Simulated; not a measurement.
# Ba2F2Cu2Sb2, PBEsol with spin-orbit coupling: a self-consistent calculation at fixed positions

Program: an electronic-structure code (development build), plane waves with its own PAW datasets. The cell is a known structure type with other elements put in, at an estimated volume. It was generated, and needn't be a real material.

## Input

Lengths are in Å, energies in eV and positions fractional. Keys for the starting density, mixing and convergence are left out.

```yaml
crystal:
  lattice:
    - [4.425489, 0.0, 0.0]
    - [0.0, 4.425489, 0.0]
    - [0.0, 0.0, 9.750573]
  atoms:
    - { symbol: Ba, position: [0.75, 0.75, 0.35079] }
    - { symbol: Ba, position: [0.25, 0.25, 0.64921] }
    - { symbol: F, position: [0.25, 0.75, 0.5] }
    - { symbol: F, position: [0.75, 0.25, 0.5] }
    - { symbol: Cu, position: [0.25, 0.75, 0.0], spin: 1, spin_axis: [0.0, 0.0, 1.0] }
    - { symbol: Cu, position: [0.75, 0.25, 0.0], spin: 1, spin_axis: [0.0, 0.0, 1.0] }
    - { symbol: Sb, position: [0.25, 0.25, 0.16604] }
    - { symbol: Sb, position: [0.75, 0.75, 0.83396] }
kpoints:
  mp_grid: { grid: [4, 4, 2], shift: [0.0, 0.0, 0.5] }
magnetization:
  noncollinear: true
  spin_orbit: true
scf:
  occupations: { method: methfessel_paxton, width: 0.2205 }
hamiltonian:
  pseudopotentials: { kind: paw_fr }
  xc: pbesol
basis:
  ecutwfc: 420
```

## Result

- Free energy: -39342.2120 eV per cell, -4917.7765 eV per atom (its zero depends on the PAW datasets)
- Energy extrapolated to zero smearing: -39342.2135 eV per cell
- Valence electrons: 102
- k-points at the start of the run: 6
- Spin: spinor wavefunctions, with every site's spin moment under 0.01 μB

Electrons near each atom are the smooth valence density's integral over a sphere (radii in Å: Ba 1.40, F 0.96, Cu 1.40, Sb 1.40). The spheres may overlap, only waves up to 11 Å⁻¹ are summed, and the values aren't ionic charges.

| Atom | Electrons |
|---|---|
| Ba 1 | 7.34 |
| Ba 2 | 7.34 |
| F 3 | 6.69 |
| F 4 | 6.69 |
| Cu 5 | 18.32 |
| Cu 6 | 18.32 |
| Sb 7 | 13.14 |
| Sb 8 | 13.14 |

Long-wave Fourier components of the smooth valence density, as its integral over the cell times exp(-iG·r), in electrons:

| h k l | d, Å | Re | Im |
|---|---|---|---|
| 0 0 1 | 9.751 | 27.0 | 0.00 |
| 0 0 2 | 4.875 | 31.2 | 0.00 |
| 0 1 1 | 4.030 | -10.4 | 0.00 |
| 0 1 -1 | 4.030 | 10.4 | 0.00 |
| 1 0 1 | 4.030 | -10.4 | 0.00 |
| 1 0 -1 | 4.030 | 10.4 | 0.00 |
| 0 1 2 | 3.277 | -24.1 | 0.00 |
| 0 1 -2 | 3.277 | 24.1 | 0.00 |
| 1 0 2 | 3.277 | -24.1 | 0.00 |
| 1 0 -2 | 3.277 | 24.1 | 0.00 |
| 0 0 3 | 3.250 | 7.12 | 0.00 |
| 1 1 0 | 3.129 | 15.2 | 0.00 |
| 1 -1 0 | 3.129 | -15.2 | 0.00 |
| 1 1 1 | 2.980 | 13.1 | 0.00 |

This state isn't known to be the ground state.
